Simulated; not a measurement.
# V2F6, PBE +U: a self-consistent calculation at fixed positions

Program: an electronic-structure code (development build), plane waves with its own PAW datasets. The cell is a known structure type with other elements put in, at an estimated volume. It was generated, and needn't be a real material.

## Input

Lengths are in Å, energies in eV and positions fractional. Keys for the starting density, mixing and convergence are left out.

```yaml
crystal:
  lattice:
    - [3.81843695, 0.0, 0.0]
    - [0.0, 3.81843695, 0.0]
    - [0.0, 0.0, 7.6368739]
  symmetry: { detect: false, time_reversal: true }
  atoms:
    - { symbol: V, position: [0.0, 0.0, 0.0], spin: 2.0 }
    - { symbol: V, position: [0.0, 0.0, 0.5], spin: -2.0 }
    - { symbol: F, position: [0.5, 0.0, 0.0] }
    - { symbol: F, position: [0.5, 0.0, 0.5] }
    - { symbol: F, position: [0.0, 0.5, 0.0] }
    - { symbol: F, position: [0.0, 0.5, 0.5] }
    - { symbol: F, position: [0.0, 0.0, 0.25] }
    - { symbol: F, position: [0.0, 0.0, 0.75] }
kpoints:
  mp_grid: { grid: [5, 5, 3], shift: [0.5, 0.5, 0.0] }
magnetization:
  spin_polarized: true
scf:
  occupations: { method: fermi_dirac, width: 0.0112 }
hamiltonian:
  pseudopotentials: { kind: paw }
  xc: pbe
  hubbard:
    projectors: all-electron-ortho-atomic
    sites: [{ species: V, l: d, u_eff: 5.36 }]
basis:
  ecutwfc: 420
```

## Result

- Free energy: -10675.6789 eV per cell, -1334.4599 eV per atom (its zero depends on the PAW datasets)
- Energy extrapolated to zero smearing: -10675.6789 eV per cell
- Valence electrons: 68
- k-points at the start of the run: 38
- Spin: collinear
- Total spin moment of the cell: about 0.0 μB

Electrons near each atom are the smooth valence density's integral over a sphere (radii in Å: V 1.40, F 0.96). The spheres may overlap, only waves up to 11 Å⁻¹ are summed, and the values aren't ionic charges. The spin moments are the program's own, from other spheres that don't overlap.

| Atom | Electrons | Spin moment, μB |
|---|---|---|
| V 1 | 13.04 | 1.52 |
| V 2 | 13.04 | -1.52 |
| F 3 | 6.80 | 0.01 |
| F 4 | 6.80 | -0.01 |
| F 5 | 6.80 | 0.01 |
| F 6 | 6.80 | -0.01 |
| F 7 | 6.80 | 0.00 |
| F 8 | 6.80 | 0.00 |

Long-wave Fourier components of the smooth valence density, as the integral over the cell of the density times exp(-iG·r), in electrons:

| h k l | d, Å | Re | Im |
|---|---|---|---|
| 0 0 2 | 3.818 | 30.7 | 0.00 |
| 0 1 0 | 3.818 | 30.7 | 0.00 |
| 1 0 0 | 3.818 | 30.7 | 0.00 |
| 1 0 1 | 3.415 | -0.06 | 0.00 |
| 1 0 -1 | 3.415 | 0.06 | 0.00 |
| 0 1 2 | 2.700 | 4.61 | 0.00 |
| 0 1 -2 | 2.700 | 4.84 | 0.00 |
| 1 0 2 | 2.700 | 4.72 | 0.00 |
| 1 0 -2 | 2.700 | 4.72 | 0.00 |
| 1 1 0 | 2.700 | 4.72 | 0.00 |
| 1 -1 0 | 2.700 | 4.72 | 0.00 |
| 1 1 1 | 2.546 | 0.07 | 0.00 |
| 1 1 -1 | 2.546 | 0.11 | 0.00 |
| 1 -1 1 | 2.546 | -0.11 | 0.00 |

This state isn't known to be the ground state.
